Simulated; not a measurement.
# US, r2SCAN: a self-consistent calculation at fixed positions

Program: an electronic-structure code (development build), plane waves with its own PAW datasets. The cell is a known structure type with other elements put in, at an estimated volume. It was generated, and needn't be a real material.

## Input

Lengths are in Å, energies in eV and positions fractional. Keys for the starting density, mixing and convergence are left out.

```yaml
crystal:
  lattice:
    - [0.0, 2.814108, 2.814108]
    - [2.814108, 0.0, 2.814108]
    - [2.814108, 2.814108, 0.0]
  atoms:
    - { symbol: U, position: [0.0, 0.0, 0.0] }
    - { symbol: S, position: [0.5, 0.5, 0.5] }
kpoints:
  mp_grid: { grid: [6, 6, 6], shift: [0.0, 0.0, 0.0] }
magnetization:
  spin_polarized: false
scf:
  occupations: { method: fermi_dirac }
  lower_state_search: standard
hamiltonian:
  pseudopotentials: { kind: paw }
  xc: r2scan
basis:
  ecutwfc: 500
```

## Result

- Free energy: -15007.4924 eV per cell, -7503.7462 eV per atom (its zero depends on the PAW datasets)
- Energy extrapolated to zero smearing: -15007.3676 eV per cell
- Valence electrons: 20
- k-points at the start of the run: 16
- Spin: not polarised

Electrons near each atom are the smooth valence density's integral over a sphere (radii in Å: U 1.40, S 1.32). The spheres may overlap, only waves up to 11 Å⁻¹ are summed, and the values aren't ionic charges.

| Atom | Electrons |
|---|---|
| U 1 | 10.87 |
| S 2 | 5.59 |

Long-wave Fourier components of the smooth valence density, as the integral over the cell of the density times exp(-iG·r), in electrons:

| h k l | d, Å | Re | Im |
|---|---|---|---|
| 0 0 1 | 3.249 | 3.18 | 0.00 |
| 0 1 0 | 3.249 | 3.18 | 0.00 |
| 1 0 0 | 3.249 | 3.18 | 0.00 |
| 1 1 1 | 3.249 | 3.18 | 0.00 |
| 0 1 1 | 2.814 | 7.17 | 0.00 |
| 1 0 1 | 2.814 | 7.17 | 0.00 |
| 1 1 0 | 2.814 | 7.17 | 0.00 |
| 0 1 -1 | 1.990 | 2.79 | 0.00 |
| 1 0 -1 | 1.990 | 2.79 | 0.00 |
| 1 1 2 | 1.990 | 2.79 | 0.00 |
| 1 2 1 | 1.990 | 2.79 | 0.00 |
| 1 -1 0 | 1.990 | 2.79 | 0.00 |
| 2 1 1 | 1.990 | 2.79 | 0.00 |
| 0 1 2 | 1.697 | 0.76 | 0.00 |

This state isn't known to be the ground state.
